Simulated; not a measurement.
# Pb2Be4O8, PBE: a self-consistent calculation at fixed positions

Program: an electronic-structure code (development build), plane waves with its own PAW datasets. The cell is a known structure type with other elements put in, then strained and with its atoms displaced. It was generated, and needn't be a real material.

## Input

Lengths are in Å, energies in eV and positions fractional. Keys for the starting density, mixing and convergence are left out.

```yaml
crystal:
  lattice:
    - [-8.010829, 0.223344, 0.007512]
    - [-0.004573, 0.023466, 4.997749]
    - [-0.125015, 4.340994, 2.520056]
  atoms:
    - { symbol: Pb, position: [0.752837, 0.964774, 0.053965] }
    - { symbol: Pb, position: [0.243158, 0.042948, 0.939704] }
    - { symbol: Be, position: [0.934937, 0.284646, 0.348343] }
    - { symbol: Be, position: [0.051236, 0.639009, 0.637013] }
    - { symbol: Be, position: [0.551619, 0.300585, 0.331288] }
    - { symbol: Be, position: [0.449606, 0.623351, 0.659448] }
    - { symbol: O, position: [0.938558, 0.631899, 0.371416] }
    - { symbol: O, position: [0.061203, 0.989716, 0.644547] }
    - { symbol: O, position: [0.55374, 0.628901, 0.379534] }
    - { symbol: O, position: [0.446582, 0.987578, 0.643409] }
    - { symbol: O, position: [0.99561, 0.332604, 0.994393] }
    - { symbol: O, position: [0.501365, 0.314886, 0.993507] }
    - { symbol: O, position: [0.755886, 0.134081, 0.375185] }
    - { symbol: O, position: [0.24465, 0.523371, 0.604826] }
kpoints:
  mp_grid: { grid: [3, 4, 4], shift: [0.5, 0.5, 0.5] }
magnetization:
  spin_polarized: false
scf:
  occupations: { method: fermi_dirac }
  lower_state_search: "off"
hamiltonian:
  pseudopotentials: { kind: paw }
  xc: pbe
basis:
  ecutwfc: 420
```

## Result

- Free energy: -28725.0431 eV per cell, -2051.7888 eV per atom (its zero depends on the PAW datasets)
- Energy extrapolated to zero smearing: -28724.9345 eV per cell
- Valence electrons: 84
- k-points at the start of the run: 24
- Spin: not polarised

Electrons near each atom are the smooth valence density's integral over a sphere (radii in Å: Pb 1.40, Be 1.31, O 0.95). The spheres may overlap, only waves up to 11 Å⁻¹ are summed, and the values aren't ionic charges.

| Atom | Electrons |
|---|---|
| Pb 1 | 11.85 |
| Pb 2 | 11.87 |
| Be 3 | 3.49 |
| Be 4 | 3.63 |
| Be 5 | 3.05 |
| Be 6 | 3.69 |
| O 7 | 5.65 |
| O 8 | 5.60 |
| O 9 | 5.68 |
| O 10 | 5.61 |
| O 11 | 5.61 |
| O 12 | 5.62 |
| O 13 | 5.69 |
| O 14 | 5.67 |

Long-wave Fourier components of the smooth valence density, as its integral over the cell times exp(-iG·r), in electrons:

| h k l | d, Å | Re | Im |
|---|---|---|---|
| 1 0 0 | 8.001 | 0.91 | 0.38 |
| 0 1 1 | 4.345 | 15.5 | -6.25 |
| 0 0 1 | 4.324 | 4.68 | 1.07 |
| 0 1 0 | 4.309 | 14.1 | -4.99 |
| 2 0 0 | 4.001 | -0.40 | -0.14 |
| 1 0 1 | 3.897 | 19.9 | 0.25 |
| 1 1 1 | 3.866 | 0.13 | -2.63 |
| 1 -1 0 | 3.837 | 1.29 | 2.56 |
| 1 -1 -1 | 3.772 | -0.09 | -3.24 |
| 1 1 0 | 3.752 | -0.99 | 2.64 |
| 1 0 -1 | 3.718 | -18.5 | 0.52 |
| 2 0 1 | 3.022 | -6.48 | 0.95 |
| 2 1 1 | 2.987 | -15.2 | -1.17 |
| 2 -1 0 | 2.972 | -15.4 | -0.78 |

This state isn't known to be the ground state.
